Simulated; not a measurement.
# LuS2Yb, PBE +U: a self-consistent calculation at fixed positions

Program: an electronic-structure code (development build), plane waves with its own PAW datasets. The cell is a known structure type with other elements put in, then strained and with its atoms displaced. It was generated, and needn't be a real material.

## Input

Lengths are in Å, energies in eV and positions fractional. Keys for the starting density, mixing and convergence are left out.

```yaml
crystal:
  lattice:
    - [1.828936, 3.193541, -0.075079]
    - [-1.844488, 3.20252, 0.048497]
    - [-0.230533, -2.161294, 7.214401]
  atoms:
    - { symbol: Lu, position: [0.528757, 0.550163, 0.532394] }
    - { symbol: S, position: [0.244344, 0.243525, 0.695915] }
    - { symbol: S, position: [0.805402, 0.733694, 0.310797] }
    - { symbol: Yb, position: [0.933807, 0.043629, 0.976514] }
kpoints:
  mp_grid: { grid: [6, 6, 3], shift: [0.0, 0.5, 0.5] }
magnetization:
  spin_polarized: true
scf:
  occupations: { method: fermi_dirac, width: 0.0986 }
hamiltonian:
  pseudopotentials: { kind: paw }
  xc: pbe
  hubbard: { projectors: atomic, sites: [{ species: Yb, l: f, u_eff: 5.66 }] }
basis:
  ecutwfc: 420
```

## Result

- Free energy: -30337.2748 eV per cell, -7584.3187 eV per atom (its zero depends on the PAW datasets)
- Energy extrapolated to zero smearing: -30337.2461 eV per cell
- Valence electrons: 61
- k-points at the start of the run: 54
- Spin: collinear, with every site's spin moment under 0.01 μB

Electrons near each atom are the smooth valence density's integral over a sphere (radii in Å: Lu 1.40, S 1.32, Yb 1.40). The spheres may overlap, only waves up to 11 Å⁻¹ are summed, and the values aren't ionic charges.

| Atom | Electrons |
|---|---|
| Lu 1 | 23.32 |
| S 2 | 5.74 |
| S 3 | 5.44 |
| Yb 4 | 22.11 |

Eigenvalues of the Hubbard occupation matrices (spin up; spin down):

- Yb 4 4f: 0.99 0.99 1.00 1.00 1.00 1.00 1.00; 0.99 0.99 1.00 1.00 1.00 1.00 1.00

Long-wave Fourier components of the smooth valence density, as its integral over the cell times exp(-iG·r), in electrons:

| h k l | d, Å | Re | Im |
|---|---|---|---|
| 0 0 1 | 7.193 | -4.44 | 7.94 |
| 0 0 2 | 3.597 | 29.5 | -1.92 |
| 0 1 0 | 3.179 | -0.68 | 0.90 |
| 1 1 -1 | 3.167 | 1.20 | 4.95 |
| 1 0 0 | 3.113 | -0.78 | 9.84 |
| 1 0 -1 | 3.097 | 28.2 | 5.65 |
| 1 1 0 | 3.059 | 26.4 | -5.49 |
| 0 1 -1 | 3.014 | 27.3 | -9.19 |
| 0 1 1 | 2.812 | 34.7 | -9.99 |
| 1 1 -2 | 2.761 | 35.7 | -4.03 |
| 1 0 1 | 2.665 | 31.3 | 1.59 |
| 1 0 -2 | 2.636 | 1.81 | -1.94 |
| 1 1 1 | 2.559 | 4.36 | 14.0 |
| 0 1 -2 | 2.502 | -0.37 | -8.98 |

This state isn't known to be the ground state.
